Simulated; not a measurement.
# B2Co3Hf, PBE: a self-consistent calculation at fixed positions

Program: an electronic-structure code (development build), plane waves with its own PAW datasets. The cell is strained, with displaced atoms. It was generated, and needn't be a real material.

## Input

Lengths are in Å, energies in eV and positions fractional. Keys for the starting density, mixing and convergence are left out.

```yaml
crystal:
  lattice:
    - [2.261548, 4.139994, 0.008393]
    - [-2.459126, 4.254066, -0.033356]
    - [0.026188, -0.00904, 3.073735]
  atoms:
    - { symbol: B, position: [0.321151, 0.394498, 0.961095] }
    - { symbol: B, position: [0.632351, 0.715862, 0.930477] }
    - { symbol: Co, position: [0.471542, 0.527802, 0.585346] }
    - { symbol: Co, position: [0.526989, 0.963124, 0.460876] }
    - { symbol: Co, position: [0.025438, 0.497227, 0.482882] }
    - { symbol: Hf, position: [0.931691, 0.053752, 0.000628] }
kpoints:
  mp_grid: { grid: [5, 4, 6], shift: [0.5, 0.5, 0.0] }
magnetization:
  spin_polarized: false
scf:
  occupations: { method: fermi_dirac }
  lower_state_search: "off"
hamiltonian:
  pseudopotentials: { kind: paw }
  xc: pbe
basis:
  ecutwfc: 420
```

## Result

- Free energy: -31412.5154 eV per cell, -5235.4192 eV per atom (its zero depends on the PAW datasets)
- Energy extrapolated to zero smearing: -31412.4599 eV per cell
- Valence electrons: 83
- k-points at the start of the run: 60
- Spin: not polarised

Electrons near each atom are the smooth valence density's integral over a sphere (radii in Å: B 1.15, Co 1.39, Hf 1.40). The spheres may overlap, only waves up to 11 Å⁻¹ are summed, and the values aren't ionic charges.

| Atom | Electrons |
|---|---|
| B 1 | 3.67 |
| B 2 | 3.58 |
| Co 3 | 18.12 |
| Co 4 | 17.75 |
| Co 5 | 17.70 |
| Hf 6 | 24.10 |

Long-wave Fourier components of the smooth valence density, as its integral over the cell times exp(-iG·r), in electrons:

| h k l | d, Å | Re | Im |
|---|---|---|---|
| 0 1 0 | 4.197 | 2.91 | -0.54 |
| 1 1 0 | 4.193 | 4.75 | 3.46 |
| 1 0 0 | 4.030 | 2.34 | 5.78 |
| 0 0 1 | 3.073 | -15.8 | 3.06 |
| 0 1 -1 | 2.501 | 24.2 | -1.13 |
| 1 1 -1 | 2.485 | 26.6 | -8.82 |
| 1 1 1 | 2.473 | 26.6 | 10.0 |
| 0 1 1 | 2.459 | 22.5 | -16.2 |
| 1 0 1 | 2.458 | 23.0 | 2.99 |
| 1 2 0 | 2.457 | 5.33 | -7.48 |
| 1 0 -1 | 2.430 | 20.3 | 12.2 |
| 1 -1 0 | 2.358 | 1.33 | 20.9 |
| 2 1 0 | 2.356 | 3.81 | 7.17 |
| 0 2 0 | 2.099 | 37.7 | -6.12 |

This state isn't known to be the ground state.
